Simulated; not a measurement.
# Ni2Os4, r2SCANh: a self-consistent calculation at fixed positions

Program: an electronic-structure code (development build), plane waves with its own PAW datasets. The cell is a known structure type with other elements put in, at an estimated volume. It was generated, and needn't be a real material.

## Input

Lengths are in Å, energies in eV and positions fractional. Keys for the starting density, mixing and convergence are left out.

```yaml
crystal:
  lattice:
    - [0.0, 3.403992, 3.403992]
    - [3.403992, 0.0, 3.403992]
    - [3.403992, 3.403992, 0.0]
  atoms:
    - { symbol: Ni, position: [0.0, 0.0, 0.0] }
    - { symbol: Ni, position: [0.25, 0.25, 0.25] }
    - { symbol: Os, position: [0.625, 0.625, 0.625] }
    - { symbol: Os, position: [0.125, 0.625, 0.625] }
    - { symbol: Os, position: [0.625, 0.625, 0.125] }
    - { symbol: Os, position: [0.625, 0.125, 0.625] }
kpoints:
  mp_grid: { grid: [3, 3, 3], shift: [0, 0, 0] }
magnetization:
  spin_polarized: false
scf:
  occupations: { method: fermi_dirac, width: 0.0326 }
hamiltonian:
  pseudopotentials: { kind: paw }
  xc: r2scanh
basis:
  ecutwfc: 500
```

## Result

The hybrid ran on the mesh above. Its free energy and density were then corrected to a 5×5×5 mesh, by adding the change that an r2SCAN run showed between the two meshes.

- Free energy: -57264.2553 eV per cell, -9544.0426 eV per atom (its zero depends on the PAW datasets)
- Valence electrons: 100
- k-points at the start of the run: 4
- Spin: not polarised

Electrons near each atom are the smooth valence density's integral over a sphere (radii in Å: Ni 1.38, Os 1.40). The spheres may overlap, only waves up to 11 Å⁻¹ are summed, and the values aren't ionic charges.

| Atom | Electrons |
|---|---|
| Ni 1 | 17.62 |
| Ni 2 | 17.62 |
| Os 3 | 15.81 |
| Os 4 | 15.81 |
| Os 5 | 15.81 |
| Os 6 | 15.81 |

Long-wave Fourier components of the smooth valence density, as its integral over the cell times exp(-iG·r), in electrons:

| h k l | d, Å | Re | Im |
|---|---|---|---|
| 0 0 1 | 3.931 | -0.83 | 0.83 |
| 0 1 0 | 3.931 | -0.83 | 0.83 |
| 1 0 0 | 3.931 | -0.83 | 0.83 |
| 1 1 1 | 3.931 | -0.83 | -0.83 |
| 0 1 -1 | 2.407 | 24.1 | 0.00 |
| 1 0 -1 | 2.407 | 24.1 | 0.00 |
| 1 1 2 | 2.407 | 24.1 | 0.00 |
| 1 -1 0 | 2.407 | 24.1 | 0.00 |
| 1 2 1 | 2.407 | 24.1 | 0.00 |
| 2 1 1 | 2.407 | 24.1 | 0.00 |
| 0 1 2 | 2.053 | 18.3 | 18.3 |
| 0 2 1 | 2.053 | 18.3 | 18.3 |
| 1 0 2 | 2.053 | 18.3 | 18.3 |
| 1 1 -1 | 2.053 | 18.3 | -18.3 |

This state isn't known to be the ground state.
